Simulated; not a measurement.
# Pd2InY, PBE with spin-orbit coupling: a self-consistent calculation at fixed positions

Program: an electronic-structure code (development build), plane waves with its own PAW datasets. The cell is a known structure type with other elements put in, at an estimated volume. It was generated, and needn't be a real material.

## Input

Lengths are in Å, energies in eV and positions fractional. Keys for the starting density, mixing and convergence are left out.

```yaml
crystal:
  lattice:
    - [0.0, 3.354724, 3.354724]
    - [3.354724, 0.0, 3.354724]
    - [3.354724, 3.354724, 0.0]
  atoms:
    - { symbol: Pd, position: [0.25, 0.25, 0.25] }
    - { symbol: Pd, position: [0.75, 0.75, 0.75] }
    - { symbol: In, position: [0.0, 0.0, 0.0] }
    - { symbol: "Y", position: [0.5, 0.5, 0.5] }
kpoints:
  mp_grid: { grid: [5, 5, 5], shift: [0.0, 0.0, 0.0] }
magnetization:
  noncollinear: true
  spin_orbit: true
scf:
  occupations: { method: fermi_dirac }
hamiltonian:
  pseudopotentials: { kind: paw_fr }
  xc: pbe
basis:
  ecutwfc: 420
```

## Result

- Free energy: -23402.2208 eV per cell, -5850.5552 eV per atom (its zero depends on the PAW datasets)
- Energy extrapolated to zero smearing: -23402.1806 eV per cell
- Valence electrons: 60
- k-points at the start of the run: 10
- Spin: spinor wavefunctions, with every site's spin moment under 0.01 μB

Electrons near each atom are the smooth valence density's integral over a sphere (radii in Å: Pd 1.40, In 1.40, Y 1.40). The spheres may overlap, only waves up to 11 Å⁻¹ are summed, and the values aren't ionic charges.

| Atom | Electrons |
|---|---|
| Pd 1 | 17.33 |
| Pd 2 | 17.33 |
| In 3 | 11.56 |
| Y 4 | 8.98 |

Long-wave Fourier components of the smooth valence density, as its integral over the cell times exp(-iG·r), in electrons:

| h k l | d, Å | Re | Im |
|---|---|---|---|
| 0 0 1 | 3.874 | 2.40 | 0.00 |
| 0 1 0 | 3.874 | 2.40 | 0.00 |
| 1 0 0 | 3.874 | 2.40 | 0.00 |
| 1 1 1 | 3.874 | 2.40 | 0.00 |
| 0 1 1 | 3.355 | -11.1 | 0.00 |
| 1 0 1 | 3.355 | -11.1 | 0.00 |
| 1 1 0 | 3.355 | -11.1 | 0.00 |
| 0 1 -1 | 2.372 | 28.2 | 0.00 |
| 1 0 -1 | 2.372 | 28.2 | 0.00 |
| 1 1 2 | 2.372 | 28.2 | 0.00 |
| 1 2 1 | 2.372 | 28.2 | 0.00 |
| 1 -1 0 | 2.372 | 28.2 | 0.00 |
| 2 1 1 | 2.372 | 28.2 | 0.00 |
| 1 2 2 | 2.023 | 1.91 | 0.00 |

This state isn't known to be the ground state.
